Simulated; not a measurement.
# Te2KH, PBE: a self-consistent calculation at fixed positions

Program: an electronic-structure code (development build), plane waves with its own PAW datasets. The cell is a known structure type with other elements put in, then strained and with its atoms displaced. It was generated, and needn't be a real material.

## Input

Lengths are in Å, energies in eV and positions fractional. Keys for the starting density, mixing and convergence are left out.

```yaml
crystal:
  lattice:
    - [2.053607, 3.67602, -0.090296]
    - [-1.997059, 3.643372, 0.065979]
    - [-0.301867, -2.465223, 7.282883]
  atoms:
    - { symbol: Te, position: [0.237653, 0.336228, 0.820251] }
    - { symbol: Te, position: [0.74054, 0.663892, 0.205717] }
    - { symbol: K, position: [0.441136, 0.483113, 0.484607] }
    - { symbol: H, position: [0.003521, 0.95795, 0.986644] }
kpoints:
  mp_grid: { grid: [5, 5, 3], shift: [0.5, 0.5, 0.0] }
magnetization:
  spin_polarized: false
scf:
  occupations: { method: fermi_dirac }
  lower_state_search: "off"
hamiltonian:
  pseudopotentials: { kind: paw }
  xc: pbe
basis:
  ecutwfc: 420
```

## Result

- Free energy: -15511.4367 eV per cell, -3877.8592 eV per atom (its zero depends on the PAW datasets)
- Energy extrapolated to zero smearing: -15511.3572 eV per cell
- Valence electrons: 42
- k-points at the start of the run: 38
- Spin: not polarised

Electrons near each atom are the smooth valence density's integral over a sphere (radii in Å: Te 1.40, K 1.40, H 0.66). The spheres may overlap, only waves up to 11 Å⁻¹ are summed, and the values aren't ionic charges.

| Atom | Electrons |
|---|---|
| Te 1 | 13.92 |
| Te 2 | 13.99 |
| K 3 | 7.95 |
| H 4 | 0.43 |

Long-wave Fourier components of the smooth valence density, as its integral over the cell times exp(-iG·r), in electrons:

| h k l | d, Å | Re | Im |
|---|---|---|---|
| 0 0 1 | 7.258 | 3.19 | -1.55 |
| 0 0 2 | 3.629 | -9.77 | 3.91 |
| 1 1 -1 | 3.612 | -1.04 | -1.54 |
| 0 1 0 | 3.506 | -16.0 | -0.42 |
| 1 0 0 | 3.475 | -4.41 | -2.01 |
| 1 1 0 | 3.462 | -12.4 | 1.53 |
| 1 0 -1 | 3.458 | -13.2 | -1.48 |
| 0 1 -1 | 3.284 | -13.6 | -1.42 |
| 1 1 -2 | 3.045 | 23.5 | 5.69 |
| 0 1 1 | 3.043 | 17.4 | 0.25 |
| 1 0 1 | 2.888 | 21.9 | 1.98 |
| 1 0 -2 | 2.858 | -15.7 | -3.68 |
| 1 1 1 | 2.793 | -17.1 | -2.15 |
| 0 1 -2 | 2.653 | -6.82 | -0.06 |

This state isn't known to be the ground state.
